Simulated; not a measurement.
# I8La2Os2, PBEsol: a self-consistent calculation at fixed positions

Program: an electronic-structure code (development build), plane waves with its own PAW datasets. The cell is a known structure type with other elements put in, at an estimated volume. It was generated, and needn't be a real material.

## Input

Lengths are in Å, energies in eV and positions fractional. Keys for the starting density, mixing and convergence are left out.

```yaml
crystal:
  lattice:
    - [-1.591212, 0.0, 8.073173]
    - [7.117618, 0.0, 0.0]
    - [2.763203, 7.119062, 4.036586]
  atoms:
    - { symbol: I, position: [0.2579, 0.4938, 0.8744] }
    - { symbol: I, position: [0.8677, 0.1318, 0.8744] }
    - { symbol: I, position: [0.7421, 0.5062, 0.1256] }
    - { symbol: I, position: [0.1323, 0.8682, 0.1256] }
    - { symbol: I, position: [0.79971, 0.70931, 0.64478] }
    - { symbol: I, position: [0.55551, 0.14591, 0.64478] }
    - { symbol: I, position: [0.20029, 0.29069, 0.35522] }
    - { symbol: I, position: [0.44449, 0.85409, 0.35522] }
    - { symbol: La, position: [0.4991, 0.7491, 0.0018] }
    - { symbol: La, position: [0.5009, 0.2509, 0.9982] }
    - { symbol: Os, position: [0.1351, 0.8851, 0.7298] }
    - { symbol: Os, position: [0.8649, 0.1149, 0.2702] }
kpoints:
  mp_grid: { grid: [3, 3, 3], shift: [0.0, 0.0, 0.0] }
magnetization:
  spin_polarized: false
scf:
  occupations: { method: cold, width: 0.0125 }
  lower_state_search: "off"
hamiltonian:
  pseudopotentials: { kind: paw }
  xc: pbesol
basis:
  ecutwfc: 420
```

## Result

- Free energy: -94280.3659 eV per cell, -7856.6972 eV per atom (its zero depends on the PAW datasets)
- Energy extrapolated to zero smearing: -94280.3657 eV per cell
- Valence electrons: 190
- k-points at the start of the run: 10
- Spin: not polarised

Electrons near each atom are the smooth valence density's integral over a sphere (radii in Å: I 1.40, La 1.40, Os 1.40). The spheres may overlap, only waves up to 11 Å⁻¹ are summed, and the values aren't ionic charges.

| Atom | Electrons |
|---|---|
| I 1 | 15.07 |
| I 2 | 15.07 |
| I 3 | 15.07 |
| I 4 | 15.07 |
| I 5 | 15.04 |
| I 6 | 15.04 |
| I 7 | 15.04 |
| I 8 | 15.04 |
| La 9 | 8.26 |
| La 10 | 8.26 |
| Os 11 | 14.20 |
| Os 12 | 14.20 |

Long-wave Fourier components of the smooth valence density, as its integral over the cell times exp(-iG·r), in electrons:

| h k l | d, Å | Re | Im |
|---|---|---|---|
| 0 0 1 | 7.119 | 19.6 | 0.00 |
| 1 0 1 | 7.023 | 1.04 | 0.00 |
| 1 0 0 | 7.023 | 1.04 | 0.00 |
| 0 1 0 | 6.270 | 21.7 | 0.00 |
| 0 1 1 | 6.270 | -21.7 | 0.00 |
| 1 -1 1 | 4.530 | 9.54 | 0.00 |
| 1 -1 -1 | 4.530 | -9.54 | 0.00 |
| 1 0 2 | 4.091 | 10.4 | 0.00 |
| 1 0 -1 | 4.091 | 10.4 | 0.00 |
| 2 0 1 | 4.037 | -1.71 | 0.00 |
| 1 1 0 | 4.002 | 15.5 | 0.00 |
| 1 1 2 | 4.002 | -15.5 | 0.00 |
| 0 1 2 | 3.925 | 8.53 | 0.00 |
| 0 1 -1 | 3.925 | -8.53 | 0.00 |

This state isn't known to be the ground state.
